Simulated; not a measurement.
# Re2Ti2, r2SCAN with spin-orbit coupling: a self-consistent calculation at fixed positions

Program: an electronic-structure code (development build), plane waves with its own PAW datasets. The cell is strained, with displaced atoms. It was generated, and needn't be a real material.

## Input

Lengths are in Å, energies in eV and positions fractional. Keys for the starting density, mixing and convergence are left out.

```yaml
crystal:
  lattice:
    - [3.147184, -0.112291, -3.024544]
    - [-0.0563, 3.076603, 0.055991]
    - [3.102411, -0.000308, 2.979771]
  atoms:
    - { symbol: Re, position: [0.056392, 0.018628, 0.923496], spin: 2, spin_axis: [0.72122, -7.0e-05, 0.69271] }
    - { symbol: Re, position: [0.512158, 0.957518, 0.485416], spin: 2, spin_axis: [0.72122, -7.0e-05, 0.69271] }
    - { symbol: Ti, position: [0.004395, 0.538003, 0.472872], spin: 1, spin_axis: [0.72122, -7.0e-05, 0.69271] }
    - { symbol: Ti, position: [0.508634, 0.52917, 0.009087], spin: 1, spin_axis: [0.72122, -7.0e-05, 0.69271] }
kpoints:
  mp_grid: { grid: [4, 6, 4], shift: [0.0, 0.5, 0.0] }
magnetization:
  noncollinear: true
  spin_orbit: true
scf:
  occupations: { method: fermi_dirac }
hamiltonian:
  pseudopotentials: { kind: paw_fr }
  xc: r2scan
basis:
  ecutwfc: 500
```

## Result

- Free energy: -26720.3646 eV per cell, -6680.0911 eV per atom (its zero depends on the PAW datasets)
- Energy extrapolated to zero smearing: -26720.3064 eV per cell
- Valence electrons: 54
- k-points at the start of the run: 96
- Spin: spinor wavefunctions, with every site's spin moment under 0.01 μB

Electrons near each atom are the smooth valence density's integral over a sphere (radii in Å: Re 1.40, Ti 1.40). The spheres may overlap, only waves up to 11 Å⁻¹ are summed, and the values aren't ionic charges.

| Atom | Electrons |
|---|---|
| Re 1 | 13.99 |
| Re 2 | 14.00 |
| Ti 3 | 11.57 |
| Ti 4 | 11.55 |

Long-wave Fourier components of the smooth valence density, as its integral over the cell times exp(-iG·r), in electrons:

| h k l | d, Å | Re | Im |
|---|---|---|---|
| 1 0 0 | 4.357 | -0.66 | -2.79 |
| 0 0 1 | 4.298 | -1.10 | 2.02 |
| 1 0 1 | 3.123 | 2.19 | 1.01 |
| 0 1 0 | 3.074 | 2.01 | 4.44 |
| 1 0 -1 | 3.000 | -0.82 | -6.16 |
| 1 -1 0 | 2.575 | 0.29 | 0.18 |
| 0 1 1 | 2.502 | 0.16 | 1.08 |
| 0 1 -1 | 2.498 | -1.51 | -6.57 |
| 1 1 0 | 2.453 | -0.53 | -3.97 |
| 1 -1 1 | 2.231 | 21.3 | 2.38 |
| 1 -1 -1 | 2.187 | 19.4 | -4.54 |
| 2 0 0 | 2.179 | 19.8 | -5.11 |
| 1 1 1 | 2.152 | 20.3 | -0.53 |
| 0 0 2 | 2.149 | 18.1 | 6.32 |

This state isn't known to be the ground state.
